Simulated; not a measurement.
# Sn2Li5, PBEsol: a self-consistent calculation at fixed positions

Program: an electronic-structure code (development build), plane waves with its own PAW datasets. The cell is a crystal's, with a point defect. It was generated, and needn't be a real material.

## Input

Lengths are in Å, energies in eV and positions fractional. Keys for the starting density, mixing and convergence are left out.

```yaml
crystal:
  lattice:
    - [2.637337, 4.34612, 0.026615]
    - [-2.320458, 4.163169, 0.089401]
    - [-0.193182, -2.743023, 6.425145]
  atoms:
    - { symbol: Sn, position: [0.087728, 0.030081, 0.206894] }
    - { symbol: Li, position: [0.900599, 0.959066, 0.767652] }
    - { symbol: Li, position: [0.486793, 0.49797, 0.510609] }
    - { symbol: Sn, position: [0.227731, 0.185079, 0.644009] }
    - { symbol: Li, position: [0.7796, 0.78927, 0.36332] }
    - { symbol: Li, position: [0.363782, 0.335107, 0.057838] }
    - { symbol: Li, position: [0.634711, 0.667025, 0.924905] }
kpoints:
  mp_grid: { grid: [4, 5, 3], shift: [0.0, 0.0, 0.5] }
magnetization:
  spin_polarized: false
scf:
  occupations: { method: fermi_dirac }
  lower_state_search: "off"
hamiltonian:
  pseudopotentials: { kind: paw }
  xc: pbesol
basis:
  ecutwfc: 420
```

## Result

- Free energy: -12917.1163 eV per cell, -1845.3023 eV per atom (its zero depends on the PAW datasets)
- Energy extrapolated to zero smearing: -12917.0957 eV per cell
- Valence electrons: 43
- k-points at the start of the run: 31
- Spin: not polarised

Electrons near each atom are the smooth valence density's integral over a sphere (radii in Å: Sn 1.40, Li 1.40). The spheres may overlap, only waves up to 11 Å⁻¹ are summed, and the values aren't ionic charges.

| Atom | Electrons |
|---|---|
| Sn 1 | 12.27 |
| Li 2 | 2.65 |
| Li 3 | 2.60 |
| Sn 4 | 12.31 |
| Li 5 | 2.56 |
| Li 6 | 2.66 |
| Li 7 | 2.51 |

Long-wave Fourier components of the smooth valence density, as its integral over the cell times exp(-iG·r), in electrons:

| h k l | d, Å | Re | Im |
|---|---|---|---|
| 0 0 1 | 6.460 | -3.52 | -1.12 |
| 1 0 0 | 4.300 | 7.50 | -12.7 |
| 1 1 -1 | 4.121 | 7.25 | 12.2 |
| 0 1 0 | 4.081 | 12.3 | -8.64 |
| 1 0 -1 | 4.035 | -0.92 | 9.70 |
| 1 1 0 | 3.931 | -0.97 | -9.17 |
| 0 1 -1 | 3.757 | -4.56 | 8.43 |
| 1 0 1 | 3.250 | 2.37 | -2.10 |
| 0 0 2 | 3.230 | -7.32 | -10.7 |
| 0 1 1 | 3.208 | 4.52 | -0.94 |
| 1 1 -2 | 3.147 | 2.22 | 2.87 |
| 1 0 -2 | 2.928 | 2.89 | 7.60 |
| 1 1 1 | 2.905 | 2.75 | -7.78 |
| 0 1 -2 | 2.778 | -0.23 | 7.71 |

This state isn't known to be the ground state.
